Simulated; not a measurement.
# Ge2S2, r2SCAN: a self-consistent calculation at fixed positions

Program: an electronic-structure code (development build), plane waves with its own PAW datasets. The cell is a known structure type with other elements put in, at an estimated volume. It was generated, and needn't be a real material.

## Input

Lengths are in Å, energies in eV and positions fractional. Keys for the starting density, mixing and convergence are left out.

```yaml
crystal:
  lattice:
    - [3.952835, 0.0, 0.0]
    - [1.976418, -5.36751, 0.0]
    - [0.0, 0.0, -3.960172]
  atoms:
    - { symbol: Ge, position: [0.12, 0.76, 0.75] }
    - { symbol: Ge, position: [0.88, 0.24, 0.25] }
    - { symbol: S, position: [0.356, 0.288, 0.75] }
    - { symbol: S, position: [0.644, 0.712, 0.25] }
kpoints:
  mp_grid: { grid: [5, 4, 5], shift: [0.5, 0.5, 0.0] }
magnetization:
  spin_polarized: false
scf:
  occupations: { method: cold, width: 0.0185 }
  lower_state_search: "off"
hamiltonian:
  pseudopotentials: { kind: paw }
  xc: r2scan
basis:
  ecutwfc: 500
```

## Result

- Free energy: -10417.8451 eV per cell, -2604.4613 eV per atom (its zero depends on the PAW datasets)
- Energy extrapolated to zero smearing: -10417.8451 eV per cell
- Valence electrons: 40
- k-points at the start of the run: 30
- Spin: not polarised

Electrons near each atom are the smooth valence density's integral over a sphere (radii in Å: Ge 1.40, S 1.32). The spheres may overlap, only waves up to 11 Å⁻¹ are summed, and the values aren't ionic charges.

| Atom | Electrons |
|---|---|
| Ge 1 | 12.41 |
| Ge 2 | 12.41 |
| S 3 | 5.21 |
| S 4 | 5.21 |

Long-wave Fourier components of the smooth valence density, as the integral over the cell of the density times exp(-iG·r), in electrons:

| h k l | d, Å | Re | Im |
|---|---|---|---|
| 0 1 0 | 5.367 | -0.65 | 0.00 |
| 1 0 0 | 3.709 | 11.1 | 0.00 |
| 1 1 0 | 3.709 | 11.1 | 0.00 |
| 0 1 1 | 3.187 | -14.1 | 0.00 |
| 0 1 -1 | 3.187 | 14.1 | 0.00 |
| 1 0 1 | 2.707 | 15.7 | 0.00 |
| 1 0 -1 | 2.707 | -15.7 | 0.00 |
| 1 1 1 | 2.707 | -15.7 | 0.00 |
| 1 1 -1 | 2.707 | 15.7 | 0.00 |
| 0 2 0 | 2.684 | -21.4 | 0.00 |
| 1 2 0 | 2.653 | -7.52 | 0.00 |
| 1 -1 0 | 2.653 | -7.52 | 0.00 |
| 0 2 1 | 2.222 | -3.23 | 0.00 |
| 0 2 -1 | 2.222 | 3.23 | 0.00 |

This state isn't known to be the ground state.
